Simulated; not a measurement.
# Ta, PBE: a self-consistent calculation at fixed positions

Program: an electronic-structure code (development build), plane waves with its own PAW datasets. The cell is a known structure type with other elements put in, at an estimated volume. It was generated, and needn't be a real material.

## Input

Lengths are in Å, energies in eV and positions fractional. Keys for the starting density, mixing and convergence are left out.

```yaml
crystal:
  lattice:
    - [-1.639141, 1.639141, 1.639141]
    - [1.639141, -1.639141, 1.639141]
    - [1.639141, 1.639141, -1.639141]
  atoms:
    - { symbol: Ta, position: [0.0, 0.0, 0.0] }
kpoints:
  mp_grid: { grid: [8, 8, 8], shift: [0.5, 0.5, 0.5] }
magnetization:
  spin_polarized: false
scf:
  occupations: { method: gaussian, width: 0.1523 }
  lower_state_search: "off"
hamiltonian:
  pseudopotentials: { kind: paw }
  xc: pbe
basis:
  ecutwfc: 420
```

## Result

- Free energy: -9932.2145 eV per cell, -9932.2145 eV per atom (its zero depends on the PAW datasets)
- Energy extrapolated to zero smearing: -9932.2039 eV per cell
- Valence electrons: 13
- k-points at the start of the run: 26
- Spin: not polarised

Electrons near each atom are the smooth valence density's integral over a sphere (radii in Å: Ta 1.40). The spheres may overlap, only waves up to 11 Å⁻¹ are summed, and the values aren't ionic charges.

| Atom | Electrons |
|---|---|
| Ta 1 | 11.42 |

Long-wave Fourier components of the smooth valence density, as its integral over the cell times exp(-iG·r), in electrons:

| h k l | d, Å | Re | Im |
|---|---|---|---|
| 0 0 1 | 2.318 | 4.51 | 0.00 |
| 0 1 0 | 2.318 | 4.51 | 0.00 |
| 0 1 -1 | 2.318 | 4.51 | 0.00 |
| 1 0 0 | 2.318 | 4.51 | 0.00 |
| 1 0 -1 | 2.318 | 4.51 | 0.00 |
| 1 -1 0 | 2.318 | 4.51 | 0.00 |
| 1 1 -1 | 1.639 | 2.11 | 0.00 |
| 1 -1 1 | 1.639 | 2.11 | 0.00 |
| 1 -1 -1 | 1.639 | 2.11 | 0.00 |
| 0 1 1 | 1.338 | 0.96 | 0.00 |
| 0 1 -2 | 1.338 | 0.96 | 0.00 |
| 1 0 1 | 1.338 | 0.96 | 0.00 |
| 1 0 -2 | 1.338 | 0.96 | 0.00 |
| 1 -2 0 | 1.338 | 0.96 | 0.00 |

This state isn't known to be the ground state.
